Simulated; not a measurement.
# Os4Pd4Ge4, r2SCAN +U: a self-consistent calculation at fixed positions

Program: an electronic-structure code (development build), plane waves with its own PAW datasets. The cell is a known structure type with other elements put in, then strained and with its atoms displaced. It was generated, and needn't be a real material.

## Input

Lengths are in Å, energies in eV and positions fractional. Keys for the starting density, mixing and convergence are left out.

```yaml
crystal:
  lattice:
    - [5.450526, -0.00913, 0.074446]
    - [-0.009063, 5.3255, 0.026677]
    - [-2.094421, 0.034155, 6.296415]
  atoms:
    - { symbol: Os, position: [0.296417, 0.14955, 0.13004] }
    - { symbol: Os, position: [0.156588, 0.651094, 0.379514] }
    - { symbol: Os, position: [0.657393, 0.85831, 0.895493] }
    - { symbol: Os, position: [0.864472, 0.323456, 0.626241] }
    - { symbol: Pd, position: [0.974245, 0.135148, 0.327836] }
    - { symbol: Pd, position: [0.558518, 0.588124, 0.190044] }
    - { symbol: Pd, position: [0.082271, 0.905424, 0.689057] }
    - { symbol: Pd, position: [0.434949, 0.405727, 0.824196] }
    - { symbol: Ge, position: [0.346741, 0.146847, 0.537304] }
    - { symbol: Ge, position: [0.162439, 0.670138, 0.931586] }
    - { symbol: Ge, position: [0.658247, 0.870754, 0.449997] }
    - { symbol: Ge, position: [0.841795, 0.3272, 0.052005] }
kpoints:
  mp_grid: { grid: [4, 4, 3], shift: [0.0, 0.5, 0.0] }
magnetization:
  spin_polarized: false
scf:
  occupations: { method: fermi_dirac }
  lower_state_search: "off"
hamiltonian:
  pseudopotentials: { kind: paw }
  xc: r2scan
  hubbard:
    projectors: atomic
    sites:
      - { species: Os, l: d, u_eff: 3.86 }
      - { species: Pd, l: d, u_eff: 0.58 }
basis:
  ecutwfc: 500
```

## Result

- Free energy: -90718.6162 eV per cell, -7559.8847 eV per atom (its zero depends on the PAW datasets)
- Energy extrapolated to zero smearing: -90718.4732 eV per cell
- Valence electrons: 192
- k-points at the start of the run: 24
- Spin: not polarised

Electrons near each atom are the smooth valence density's integral over a sphere (radii in Å: Os 1.40, Pd 1.40, Ge 1.40). The spheres may overlap, only waves up to 11 Å⁻¹ are summed, and the values aren't ionic charges.

| Atom | Electrons |
|---|---|
| Os 1 | 14.88 |
| Os 2 | 14.66 |
| Os 3 | 14.64 |
| Os 4 | 14.77 |
| Pd 5 | 18.45 |
| Pd 6 | 17.80 |
| Pd 7 | 18.20 |
| Pd 8 | 17.81 |
| Ge 9 | 13.90 |
| Ge 10 | 14.05 |
| Ge 11 | 13.39 |
| Ge 12 | 13.92 |

Eigenvalues of the Hubbard occupation matrices (for one spin):

- Os 1 5d: 0.73 0.79 0.82 0.86 0.87
- Os 2 5d: 0.71 0.77 0.80 0.85 0.90
- Os 3 5d: 0.73 0.74 0.81 0.87 0.89
- Os 4 5d: 0.72 0.76 0.83 0.85 0.88
- Pd 5 4d: 0.94 0.96 0.96 0.97 0.98
- Pd 6 4d: 0.94 0.95 0.96 0.97 0.98
- Pd 7 4d: 0.94 0.95 0.96 0.97 0.99
- Pd 8 4d: 0.95 0.95 0.96 0.97 0.98

Long-wave Fourier components of the smooth valence density, as its integral over the cell times exp(-iG·r), in electrons:

| h k l | d, Å | Re | Im |
|---|---|---|---|
| 0 0 1 | 6.324 | -0.58 | -0.94 |
| 0 1 0 | 5.325 | 3.74 | -5.92 |
| 1 0 0 | 5.195 | 4.41 | -8.36 |
| 1 0 -1 | 4.787 | -20.4 | 2.05 |
| 0 1 1 | 4.093 | -26.6 | 5.24 |
| 0 1 -1 | 4.054 | -18.9 | 0.51 |
| 1 -1 0 | 3.719 | 12.3 | 4.98 |
| 1 1 0 | 3.719 | 15.2 | -7.89 |
| 1 -1 -1 | 3.574 | -14.9 | 4.53 |
| 1 1 -1 | 3.547 | 28.5 | -3.69 |
| 1 0 1 | 3.525 | -10.7 | 2.13 |
| 0 0 2 | 3.162 | 1.78 | 5.62 |
| 1 0 -2 | 3.159 | -4.37 | 7.53 |
| 1 1 1 | 2.947 | -14.7 | 4.86 |

This state isn't known to be the ground state.
